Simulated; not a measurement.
# TlSi, a composed functional: a self-consistent calculation at fixed positions

Program: an electronic-structure code (development build), plane waves with its own PAW datasets. The cell is a known structure type with other elements put in, at an estimated volume. It was generated, and needn't be a real material.

## Input

Lengths are in Å, energies in eV and positions fractional. Keys for the starting density, mixing and convergence are left out.

```yaml
crystal:
  lattice:
    - [3.530174, 0.0, 0.0]
    - [0.0, 3.530174, 0.0]
    - [0.0, 0.0, 3.530174]
  atoms:
    - { symbol: Tl, position: [0.0, 0.0, 0.0] }
    - { symbol: Si, position: [0.5, 0.5, 0.5] }
kpoints:
  mp_grid: { grid: [3, 3, 3], shift: [0, 0, 0] }
magnetization:
  spin_polarized: false
scf:
  occupations: { method: fermi_dirac }
hamiltonian:
  pseudopotentials: { kind: paw }
  xc:
    exchange: pbe
    correlation: pbe
    exx: { coeff: 0.318, omega: 0.303 }
basis:
  ecutwfc: 420
```

## Result

The hybrid ran on the mesh above. Its free energy and density were then corrected to a 5×5×5 mesh, by adding the change that a PBE run showed between the two meshes.

- Free energy: -12083.6024 eV per cell, -6041.8012 eV per atom (its zero depends on the PAW datasets)
- Valence electrons: 17
- k-points at the start of the run: 4
- Spin: not polarised

Electrons near each atom are the smooth valence density's integral over a sphere (radii in Å: Tl 1.40, Si 1.40). The spheres may overlap, only waves up to 11 Å⁻¹ are summed, and the values aren't ionic charges.

| Atom | Electrons |
|---|---|
| Tl 1 | 11.32 |
| Si 2 | 2.87 |

Long-wave Fourier components of the smooth valence density, as its integral over the cell times exp(-iG·r), in electrons:

| h k l | d, Å | Re | Im |
|---|---|---|---|
| 0 0 1 | 3.530 | 6.58 | 0.00 |
| 0 1 0 | 3.530 | 6.58 | 0.00 |
| 1 0 0 | 3.530 | 6.58 | 0.00 |
| 0 1 1 | 2.496 | 5.95 | 0.00 |
| 0 1 -1 | 2.496 | 5.95 | 0.00 |
| 1 0 1 | 2.496 | 5.95 | 0.00 |
| 1 0 -1 | 2.496 | 5.95 | 0.00 |
| 1 1 0 | 2.496 | 5.95 | 0.00 |
| 1 -1 0 | 2.496 | 5.95 | 0.00 |
| 1 1 1 | 2.038 | 3.94 | 0.00 |
| 1 1 -1 | 2.038 | 3.94 | 0.00 |
| 1 -1 1 | 2.038 | 3.94 | 0.00 |
| 1 -1 -1 | 2.038 | 3.94 | 0.00 |
| 0 0 2 | 1.765 | 2.84 | 0.00 |

This state isn't known to be the ground state.
